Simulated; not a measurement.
# Zr4P8, PBE: a self-consistent calculation at fixed positions

Program: an electronic-structure code (development build), plane waves with its own PAW datasets. The cell is a slab in vacuum. It was generated, and needn't be a real material.

## Input

Lengths are in Å, energies in eV and positions fractional. Keys for the starting density, mixing and convergence are left out.

```yaml
crystal:
  lattice:
    - [8.533964, 0.0, 0.0]
    - [-0.095853, 7.476576, 0.0]
    - [0.0, 0.0, 14.518231]
  atoms:
    - { symbol: Zr, position: [0.188743, 0.130472, 0.147325] }
    - { symbol: Zr, position: [0.639769, 0.226731, 0.02978] }
    - { symbol: Zr, position: [0.346554, 0.734494, 0.029281] }
    - { symbol: Zr, position: [0.850276, 0.584427, 0.104305] }
    - { symbol: P, position: [0.664252, 0.852187, 0.056513] }
    - { symbol: P, position: [0.133024, 0.461031, 0.088981] }
    - { symbol: P, position: [0.839305, 0.229567, 0.181169] }
    - { symbol: P, position: [0.354054, 0.888465, 0.216405] }
    - { symbol: P, position: [0.019953, 0.804914, 0.070184] }
    - { symbol: P, position: [0.504479, 0.49646, 0.087167] }
    - { symbol: P, position: [0.466435, 0.255876, 0.152694] }
    - { symbol: P, position: [0.973372, 0.897804, 0.18564] }
kpoints:
  mp_grid: { grid: [2, 3, 1], shift: [0.0, 0.0, 0.0] }
magnetization:
  spin_polarized: false
scf:
  occupations: { method: fermi_dirac }
  lower_state_search: "off"
hamiltonian:
  pseudopotentials: { kind: paw }
  xc: pbe
basis:
  ecutwfc: 420
```

## Result

- Free energy: -22775.4715 eV per cell, -1897.9560 eV per atom (its zero depends on the PAW datasets)
- Energy extrapolated to zero smearing: -22775.3245 eV per cell
- Valence electrons: 88
- k-points at the start of the run: 4
- Spin: not polarised

Electrons near each atom are the smooth valence density's integral over a sphere (radii in Å: Zr 1.40, P 1.39). The spheres may overlap, only waves up to 11 Å⁻¹ are summed, and the values aren't ionic charges.

| Atom | Electrons |
|---|---|
| Zr 1 | 10.04 |
| Zr 2 | 10.13 |
| Zr 3 | 9.94 |
| Zr 4 | 10.19 |
| P 5 | 4.27 |
| P 6 | 4.39 |
| P 7 | 4.16 |
| P 8 | 4.15 |
| P 9 | 5.27 |
| P 10 | 4.94 |
| P 11 | 4.91 |
| P 12 | 4.92 |

Long-wave Fourier components of the smooth valence density, as its integral over the cell times exp(-iG·r), in electrons:

| h k l | d, Å | Re | Im |
|---|---|---|---|
| 0 0 1 | 14.518 | 63.3 | -46.9 |
| 1 0 0 | 8.533 | -2.24 | -1.63 |
| 0 1 0 | 7.477 | 1.23 | 0.93 |
| 1 0 1 | 7.357 | -8.16 | -3.32 |
| 1 0 -1 | 7.357 | -1.48 | 5.92 |
| 0 0 2 | 7.259 | 17.9 | -53.3 |
| 0 1 1 | 6.647 | -6.36 | -1.12 |
| 0 1 -1 | 6.647 | -0.83 | 6.70 |
| 1 -1 0 | 5.660 | -5.39 | -12.1 |
| 1 1 0 | 5.588 | 5.74 | -2.87 |
| 1 0 2 | 5.529 | -11.3 | 0.65 |
| 1 0 -2 | 5.529 | -9.21 | 10.1 |
| 1 -1 1 | 5.273 | -16.1 | -9.82 |
| 1 -1 -1 | 5.273 | 3.34 | -4.64 |

This state isn't known to be the ground state.
